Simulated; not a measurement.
# C2Cl6F6Si2, r2SCAN: a self-consistent calculation at fixed positions

Program: an electronic-structure code (development build), plane waves with its own PAW datasets. The cell matches entry 7221523 of the Crystallography Open Database, at 0.997 times its volume per atom.

## Input

Lengths are in Å, energies in eV and positions fractional. Keys for the starting density, mixing and convergence are left out.

```yaml
crystal:
  lattice:
    - [5.81666, 4.687197, 0.0]
    - [5.81666, -4.687197, 0.0]
    - [0.295229, 0.0, -6.214275]
  atoms:
    - { symbol: C, position: [0.3542, 0.3542, 0.2408] }
    - { symbol: C, position: [0.6458, 0.6458, 0.7592] }
    - { symbol: Cl, position: [0.3005, 0.9488, 0.19383] }
    - { symbol: Cl, position: [0.0512, 0.6995, 0.80617] }
    - { symbol: Cl, position: [0.6995, 0.0512, 0.80617] }
    - { symbol: Cl, position: [0.9488, 0.3005, 0.19383] }
    - { symbol: F, position: [0.37036, 0.37036, 0.0265] }
    - { symbol: F, position: [0.62964, 0.62964, 0.9735] }
    - { symbol: Cl, position: [0.17275, 0.17275, 0.6389] }
    - { symbol: Cl, position: [0.82725, 0.82725, 0.3611] }
    - { symbol: Si, position: [0.19175, 0.19175, 0.31805] }
    - { symbol: Si, position: [0.80825, 0.80825, 0.68195] }
    - { symbol: F, position: [0.52016, 0.29056, 0.3157] }
    - { symbol: F, position: [0.70944, 0.47984, 0.6843] }
    - { symbol: F, position: [0.47984, 0.70944, 0.6843] }
    - { symbol: F, position: [0.29056, 0.52016, 0.3157] }
kpoints:
  mp_grid: { grid: [3, 3, 3], shift: [0.5, 0.5, 0.0] }
magnetization:
  spin_polarized: false
scf:
  occupations: { method: fermi_dirac }
  lower_state_search: "off"
hamiltonian:
  pseudopotentials: { kind: paw }
  xc: r2scan
basis:
  ecutwfc: 500
```

## Result

- Free energy: -13148.5241 eV per cell, -821.7828 eV per atom (its zero depends on the PAW datasets)
- Energy extrapolated to zero smearing: -13148.5241 eV per cell
- Valence electrons: 100
- k-points at the start of the run: 10
- Spin: not polarised

Electrons near each atom are the smooth valence density's integral over a sphere (radii in Å: C 1.06, Cl 1.28, F 0.96, Si 1.40). The spheres may overlap, only waves up to 11 Å⁻¹ are summed, and the values aren't ionic charges.

| Atom | Electrons |
|---|---|
| C 1 | 5.77 |
| C 2 | 5.77 |
| Cl 3 | 6.33 |
| Cl 4 | 6.33 |
| Cl 5 | 6.33 |
| Cl 6 | 6.33 |
| F 7 | 6.89 |
| F 8 | 6.89 |
| Cl 9 | 6.33 |
| Cl 10 | 6.33 |
| Si 11 | 4.64 |
| Si 12 | 4.64 |
| F 13 | 6.90 |
| F 14 | 6.90 |
| F 15 | 6.90 |
| F 16 | 6.90 |

Long-wave Fourier components of the smooth valence density, as the integral over the cell of the density times exp(-iG·r), in electrons:

| h k l | d, Å | Re | Im |
|---|---|---|---|
| 0 1 0 | 7.296 | -14.2 | 0.00 |
| 1 0 0 | 7.296 | -14.2 | 0.00 |
| 0 0 1 | 6.214 | 0.98 | 0.00 |
| 1 1 0 | 5.810 | -3.15 | 0.00 |
| 0 1 1 | 4.802 | -22.8 | 0.00 |
| 1 0 1 | 4.802 | -22.8 | 0.00 |
| 1 -1 0 | 4.687 | 23.9 | 0.00 |
| 0 1 -1 | 4.663 | 14.8 | 0.00 |
| 1 0 -1 | 4.663 | 14.8 | 0.00 |
| 1 1 1 | 4.348 | 13.9 | 0.00 |
| 1 1 -1 | 4.147 | -13.4 | 0.00 |
| 1 -1 1 | 3.742 | 0.10 | 0.00 |
| 1 -1 -1 | 3.742 | 0.10 | 0.00 |
| 0 2 0 | 3.648 | -8.09 | 0.00 |

This state isn't known to be the ground state.
